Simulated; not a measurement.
# Li2N2O6, PBE: a self-consistent calculation at fixed positions

Program: an electronic-structure code (development build), plane waves with its own PAW datasets. The cell is a known structure type with other elements put in, at an estimated volume, with no exact symmetry. It was generated, and needn't be a real material.

## Input

Lengths are in Å, energies in eV and positions fractional. Keys for the starting density, mixing and convergence are left out.

```yaml
crystal:
  lattice:
    - [1.9157792, -4.38541576, -0.00221865]
    - [0.01768381, 2.63423276, -4.02421091]
    - [5.82521499, 0.02068161, -0.01242306]
  atoms:
    - { symbol: Li, position: [0.041797, 0.049651, 0.986722], spin: 0.1 }
    - { symbol: Li, position: [0.006505, 0.533159, 0.485635], spin: 0.1 }
    - { symbol: "N", position: [0.51713, 0.806795, 0.736232], spin: 0.1 }
    - { symbol: "N", position: [0.561611, 0.319071, 0.239459], spin: 0.1 }
    - { symbol: O, position: [0.993572, 0.782659, 0.728722], spin: 0.1 }
    - { symbol: O, position: [0.474694, 0.182872, 0.746642], spin: 0.1 }
    - { symbol: O, position: [0.977891, 0.276979, 0.774169], spin: 0.1 }
    - { symbol: O, position: [0.053219, 0.223277, 0.245051], spin: 0.1 }
    - { symbol: O, position: [0.496595, 0.759682, 0.243387], spin: 0.1 }
    - { symbol: O, position: [0.98946, 0.74925, 0.282628], spin: 0.1 }
kpoints:
  mp_grid: { grid: [5, 5, 4], shift: [0.5, 0.0, 0.0] }
magnetization:
  spin_polarized: true
scf:
  occupations: { method: fermi_dirac, width: 0.0201 }
hamiltonian:
  pseudopotentials: { kind: paw }
  xc: pbe
basis:
  ecutwfc: 420
total_charge: 1.0
```

## Result

- Free energy: -4554.2029 eV per cell, -455.4203 eV per atom (its zero depends on the PAW datasets)
- Energy extrapolated to zero smearing: -4554.1989 eV per cell
- Valence electrons: 51
- k-points at the start of the run: 51
- Spin: collinear
- Total spin moment of the cell: about 5.0 μB

Electrons near each atom are the smooth valence density's integral over a sphere (radii in Å: Li 1.40, N 1.02, O 0.95). The spheres may overlap, only waves up to 11 Å⁻¹ are summed, and the values aren't ionic charges. The spin moments are the program's own, from other spheres that don't overlap.

| Atom | Electrons | Spin moment, μB |
|---|---|---|
| Li 1 | 5.00 | 0.00 |
| Li 2 | 5.06 | 0.00 |
| N 3 | 3.93 | -1.29 |
| N 4 | 3.90 | -1.60 |
| O 5 | 5.15 | 1.36 |
| O 6 | 5.23 | 0.88 |
| O 7 | 5.15 | 1.33 |
| O 8 | 5.18 | 1.19 |
| O 9 | 5.14 | 1.33 |
| O 10 | 5.21 | 1.09 |

Long-wave Fourier components of the smooth valence density, as its integral over the cell times exp(-iG·r), in electrons:

| h k l | d, Å | Re | Im |
|---|---|---|---|
| 0 0 1 | 5.164 | -0.80 | -0.03 |
| 1 -1 0 | 4.025 | 0.00 | -0.95 |
| 0 1 0 | 4.023 | 2.97 | 0.31 |
| 1 0 1 | 3.990 | -1.33 | -0.51 |
| 1 0 0 | 3.674 | 6.70 | -0.19 |
| 0 1 1 | 3.668 | 6.36 | 0.35 |
| 1 -1 1 | 3.642 | 5.95 | -1.70 |
| 1 -1 -1 | 2.851 | 1.48 | 5.99 |
| 0 1 -1 | 2.837 | 0.63 | -6.65 |
| 1 0 2 | 2.811 | 1.73 | 2.68 |
| 0 0 2 | 2.582 | -23.5 | 0.76 |
| 1 0 -1 | 2.497 | -0.25 | -0.34 |
| 0 1 2 | 2.485 | -1.66 | -0.86 |
| 1 -1 2 | 2.469 | -0.03 | -0.35 |

This state isn't known to be the ground state.
